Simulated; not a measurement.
# Ga4Cl8H4, PBE: a self-consistent calculation at fixed positions

Program: an electronic-structure code (development build), plane waves with its own PAW datasets. The cell is a slab in vacuum. It was generated, and needn't be a real material.

## Input

Lengths are in Å, energies in eV and positions fractional. Keys for the starting density, mixing and convergence are left out.

```yaml
crystal:
  lattice:
    - [6.648932, 0.0, 0.0]
    - [0.279896, 9.796869, 0.0]
    - [0.0, 0.0, 22.07256102]
  atoms:
    - { symbol: Ga, position: [0.142136, 0.458463, 0.61490649] }
    - { symbol: Ga, position: [0.987997, 0.106846, 0.50598385] }
    - { symbol: Ga, position: [0.400312, 0.596221, 0.44045312] }
    - { symbol: Ga, position: [0.575114, 0.957242, 0.55092819] }
    - { symbol: Cl, position: [0.051243, 0.429947, 0.5126733] }
    - { symbol: Cl, position: [0.164871, 0.127121, 0.58533833] }
    - { symbol: Cl, position: [0.510095, 0.595205, 0.53939334] }
    - { symbol: Cl, position: [0.398649, 0.952194, 0.45479206] }
    - { symbol: Cl, position: [0.67589, 0.638455, 0.38509351] }
    - { symbol: Cl, position: [0.863151, 0.860049, 0.5143601] }
    - { symbol: Cl, position: [0.428263, 0.361795, 0.419172] }
    - { symbol: Cl, position: [0.66167, 0.169012, 0.55161949] }
    - { symbol: H, position: [0.88257, 0.361579, 0.38528392] }
    - { symbol: H, position: [0.026008, 0.161627, 0.455138] }
    - { symbol: H, position: [0.213506, 0.638105, 0.42244897] }
    - { symbol: H, position: [0.512741, 0.898914, 0.59753532] }
kpoints:
  mp_grid: { grid: [3, 2, 1], shift: [0.5, 0.0, 0.0] }
magnetization:
  spin_polarized: false
scf:
  occupations: { method: fermi_dirac }
  lower_state_search: "off"
hamiltonian:
  pseudopotentials: { kind: paw }
  xc: pbe
efield:
  axis: 3
  dipole_correction: true
basis:
  ecutwfc: 420
```

## Result

- Free energy: -23835.2677 eV per cell, -1489.7042 eV per atom (its zero depends on the PAW datasets)
- Energy extrapolated to zero smearing: -23835.1741 eV per cell
- Valence electrons: 112
- k-points at the start of the run: 4
- Spin: not polarised

Electrons near each atom are the smooth valence density's integral over a sphere (radii in Å: Ga 1.40, Cl 1.28, H 0.66). The spheres may overlap, only waves up to 11 Å⁻¹ are summed, and the values aren't ionic charges.

| Atom | Electrons |
|---|---|
| Ga 1 | 11.56 |
| Ga 2 | 12.42 |
| Ga 3 | 12.39 |
| Ga 4 | 12.60 |
| Cl 5 | 6.16 |
| Cl 6 | 6.27 |
| Cl 7 | 6.18 |
| Cl 8 | 6.15 |
| Cl 9 | 6.13 |
| Cl 10 | 6.20 |
| Cl 11 | 6.09 |
| Cl 12 | 6.27 |
| H 13 | 0.35 |
| H 14 | 0.85 |
| H 15 | 0.78 |
| H 16 | 0.88 |

Long-wave Fourier components of the smooth valence density, as its integral over the cell times exp(-iG·r), in electrons:

| h k l | d, Å | Re | Im |
|---|---|---|---|
| 0 0 1 | 22.073 | -101 | 6.13 |
| 0 0 2 | 11.036 | 72.6 | -10.3 |
| 0 1 0 | 9.797 | -2.07 | -3.20 |
| 0 1 1 | 8.954 | 6.00 | 8.80 |
| 0 1 -1 | 8.954 | -9.41 | -3.04 |
| 0 0 3 | 7.357 | -38.2 | 11.4 |
| 0 1 2 | 7.327 | -1.41 | -13.6 |
| 0 1 -2 | 7.327 | 22.8 | 9.52 |
| 1 0 0 | 6.646 | -9.87 | -8.12 |
| 1 0 1 | 6.364 | 12.6 | 16.0 |
| 1 0 -1 | 6.364 | 5.35 | -3.85 |
| 0 1 3 | 5.883 | -7.66 | 17.3 |
| 0 1 -3 | 5.883 | -31.2 | -15.2 |
| 1 0 2 | 5.694 | -8.69 | -16.0 |

This state isn't known to be the ground state.
